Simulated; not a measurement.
# COH2, Hartree-Fock: a self-consistent calculation at fixed positions

Program: an electronic-structure code (development build), plane waves with its own PAW datasets. The system is an isolated atom, molecule or cluster in a periodic box.

## Input

Lengths are in Å, energies in eV and positions fractional. Keys for the starting density, mixing and convergence are left out.

```yaml
crystal:
  lattice:
    - [8.464869, 0.0, 0.0]
    - [0.0, 9.802895, 0.0]
    - [0.0, 0.0, 10.014807]
  atoms:
    - { symbol: C, position: [0.489653725, 0.482357366, 0.515744408] }
    - { symbol: O, position: [0.479799111, 0.443435412, 0.403074838] }
    - { symbol: H, position: [0.476878817, 0.411788224, 0.596925162] }
    - { symbol: H, position: [0.523121183, 0.588211776, 0.541092994] }
kpoints:
  mp_grid: { grid: [1, 1, 1], shift: [0, 0, 0] }
magnetization:
  spin_polarized: false
scf:
  occupations: { method: fermi_dirac }
hamiltonian:
  pseudopotentials: { kind: paw }
  xc: hf
basis:
  ecutwfc: 420
```

## Result

- Free energy: -835.0048 eV per cell, -208.7512 eV per atom (its zero depends on the PAW datasets)
- Valence electrons: 12
- k-points at the start of the run: 1
- Spin: not polarised

Electrons near each atom are the smooth valence density's integral over a sphere (radii in Å: C 1.06, O 0.95, H 0.66). The spheres may overlap, only waves up to 11 Å⁻¹ are summed, and the values aren't ionic charges.

| Atom | Electrons |
|---|---|
| C 1 | 5.11 |
| O 2 | 6.02 |
| H 3 | 0.92 |
| H 4 | 0.88 |

Long-wave Fourier components of the smooth valence density, as its integral over the cell times exp(-iG·r), in electrons:

| h k l | d, Å | Re | Im |
|---|---|---|---|
| 0 0 1 | 10.015 | -10.2 | -2.45 |
| 0 1 0 | 9.803 | -10.8 | -2.54 |
| 1 0 0 | 8.465 | -11.3 | -1.00 |
| 0 1 1 | 7.005 | 8.20 | 4.26 |
| 0 1 -1 | 7.005 | 10.2 | -0.25 |
| 1 0 1 | 6.465 | 9.22 | 3.13 |
| 1 0 -1 | 6.465 | 9.96 | -1.51 |
| 1 1 0 | 6.407 | 9.78 | 3.30 |
| 1 -1 0 | 6.407 | 10.6 | -1.49 |
| 1 1 1 | 5.397 | -7.04 | -4.67 |
| 1 1 -1 | 5.397 | -9.63 | -0.59 |
| 1 -1 1 | 5.397 | -9.65 | -1.07 |
| 1 -1 -1 | 5.397 | -8.40 | 3.39 |
| 0 0 2 | 5.007 | 5.85 | 3.47 |

This state isn't known to be the ground state.
